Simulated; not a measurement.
# RhTmCd2F4, r2SCAN: a self-consistent calculation at fixed positions

Program: an electronic-structure code (development build), plane waves with its own PAW datasets. The cell is a stack of two films. It was generated, and needn't be a real material.

## Input

Lengths are in Å, energies in eV and positions fractional. Keys for the starting density, mixing and convergence are left out.

```yaml
crystal:
  lattice:
    - [3.5848, -0.00585, -0.021169]
    - [-0.00585, 3.473836, -0.027245]
    - [-0.056841, -0.073154, 9.436361]
  atoms:
    - { symbol: Rh, position: [0.480762, 0.749366, 0.07925] }
    - { symbol: Tm, position: [0.989648, 0.26844, 0.227222] }
    - { symbol: Cd, position: [0.591185, 0.014502, 0.583955] }
    - { symbol: Cd, position: [0.086943, 0.53219, 0.893438] }
    - { symbol: F, position: [0.584364, 0.527339, 0.420346] }
    - { symbol: F, position: [0.091709, 0.021064, 0.734855] }
    - { symbol: F, position: [0.095789, 0.023375, 0.413538] }
    - { symbol: F, position: [0.576947, 0.521356, 0.740438] }
kpoints:
  mp_grid: { grid: [5, 5, 2], shift: [0.0, 0.0, 0.0] }
magnetization:
  spin_polarized: false
scf:
  occupations: { method: fermi_dirac }
  lower_state_search: standard
hamiltonian:
  pseudopotentials: { kind: paw }
  xc: r2scan
basis:
  ecutwfc: 500
```

## Result

- Free energy: -39115.9124 eV per cell, -4889.4891 eV per atom (its zero depends on the PAW datasets)
- Energy extrapolated to zero smearing: -39115.7284 eV per cell
- Valence electrons: 108
- k-points at the start of the run: 26
- Spin: not polarised

Electrons near each atom are the smooth valence density's integral over a sphere (radii in Å: Rh 1.40, Tm 1.40, Cd 1.40, F 0.96). The spheres may overlap, only waves up to 11 Å⁻¹ are summed, and the values aren't ionic charges.

| Atom | Electrons |
|---|---|
| Rh 1 | 16.33 |
| Tm 2 | 21.02 |
| Cd 3 | 18.56 |
| Cd 4 | 18.83 |
| F 5 | 6.72 |
| F 6 | 6.76 |
| F 7 | 6.79 |
| F 8 | 6.76 |

Long-wave Fourier components of the smooth valence density, as its integral over the cell times exp(-iG·r), in electrons:

| h k l | d, Å | Re | Im |
|---|---|---|---|
| 0 0 1 | 9.435 | 2.90 | -1.14 |
| 0 0 2 | 4.718 | -4.77 | -6.36 |
| 1 0 0 | 3.585 | 4.73 | -0.93 |
| 0 1 0 | 3.474 | -1.85 | -3.04 |
| 1 0 -1 | 3.364 | 11.2 | -3.64 |
| 1 0 1 | 3.338 | 13.6 | -23.0 |
| 0 1 -1 | 3.276 | -11.8 | 10.8 |
| 0 1 1 | 3.243 | -35.2 | 11.2 |
| 0 0 3 | 3.145 | -9.02 | 7.51 |
| 1 0 -2 | 2.871 | -35.3 | -23.7 |
| 1 0 2 | 2.838 | -10.9 | 24.9 |
| 0 1 -2 | 2.818 | 4.06 | 43.1 |
| 0 1 2 | 2.776 | 5.20 | -2.88 |
| 1 -1 0 | 2.499 | -6.95 | 24.5 |

This state isn't known to be the ground state.
